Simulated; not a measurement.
# PbTiO3F, a composed functional: a self-consistent calculation at fixed positions

Program: an electronic-structure code (development build), plane waves with its own PAW datasets. The cell is a crystal's, with a point defect. It was generated, and needn't be a real material.

## Input

Lengths are in Å, energies in eV and positions fractional. Keys for the starting density, mixing and convergence are left out.

```yaml
crystal:
  lattice:
    - [4.145942, -0.094129, -0.1139]
    - [-0.094129, 4.139277, -0.040505]
    - [-0.115797, -0.04118, 4.215102]
  atoms:
    - { symbol: Pb, position: [0.990113, 0.019184, 0.994254] }
    - { symbol: Ti, position: [0.491138, 0.488192, 0.503771] }
    - { symbol: O, position: [0.535691, 0.481516, 0.063838] }
    - { symbol: O, position: [0.514505, 0.970604, 0.561062] }
    - { symbol: O, position: [0.950756, 0.478439, 0.563545] }
    - { symbol: F, position: [0.991213, 0.082523, 0.511175] }
kpoints:
  mp_grid: { grid: [4, 4, 4], shift: [0.0, 0.0, 0.0] }
magnetization:
  spin_polarized: false
scf:
  occupations: { method: fermi_dirac }
  lower_state_search: "off"
hamiltonian:
  pseudopotentials: { kind: paw }
  xc:
    exchange: { pbe: { weight: 1.0, kappa: 0.622, mu: 0.265 } }
    correlation: pbe
total_charge: 2
basis:
  ecutwfc: 420
```

## Result

- Free energy: -17015.4369 eV per cell, -2835.9061 eV per atom (its zero depends on the PAW datasets)
- Energy extrapolated to zero smearing: -17015.3618 eV per cell
- Valence electrons: 49
- k-points at the start of the run: 36
- Spin: not polarised

Electrons near each atom are the smooth valence density's integral over a sphere (radii in Å: Pb 1.40, Ti 1.40, O 0.95, F 0.96). The spheres may overlap, only waves up to 11 Å⁻¹ are summed, and the values aren't ionic charges.

| Atom | Electrons |
|---|---|
| Pb 1 | 11.65 |
| Ti 2 | 11.13 |
| O 3 | 5.43 |
| O 4 | 5.41 |
| O 5 | 5.44 |
| F 6 | 6.63 |

Long-wave Fourier components of the smooth valence density, as its integral over the cell times exp(-iG·r), in electrons:

| h k l | d, Å | Re | Im |
|---|---|---|---|
| 0 0 1 | 4.210 | -9.72 | 2.80 |
| 1 0 0 | 4.138 | 1.51 | 3.62 |
| 0 1 0 | 4.135 | 0.97 | -5.04 |
| 1 0 -1 | 3.037 | 5.91 | -2.29 |
| 1 -1 0 | 2.995 | 14.4 | 2.98 |
| 0 1 -1 | 2.982 | 5.75 | -0.56 |
| 0 1 1 | 2.919 | 5.50 | 3.55 |
| 1 0 1 | 2.872 | 4.92 | 1.91 |
| 1 1 0 | 2.860 | 14.7 | -4.55 |
| 1 -1 -1 | 2.469 | 6.76 | 0.77 |
| 1 1 -1 | 2.426 | 4.90 | 5.87 |
| 1 -1 1 | 2.413 | 4.84 | -6.27 |
| 1 1 1 | 2.309 | 5.89 | -1.02 |
| 0 0 2 | 2.105 | 20.3 | -7.08 |

This state isn't known to be the ground state.
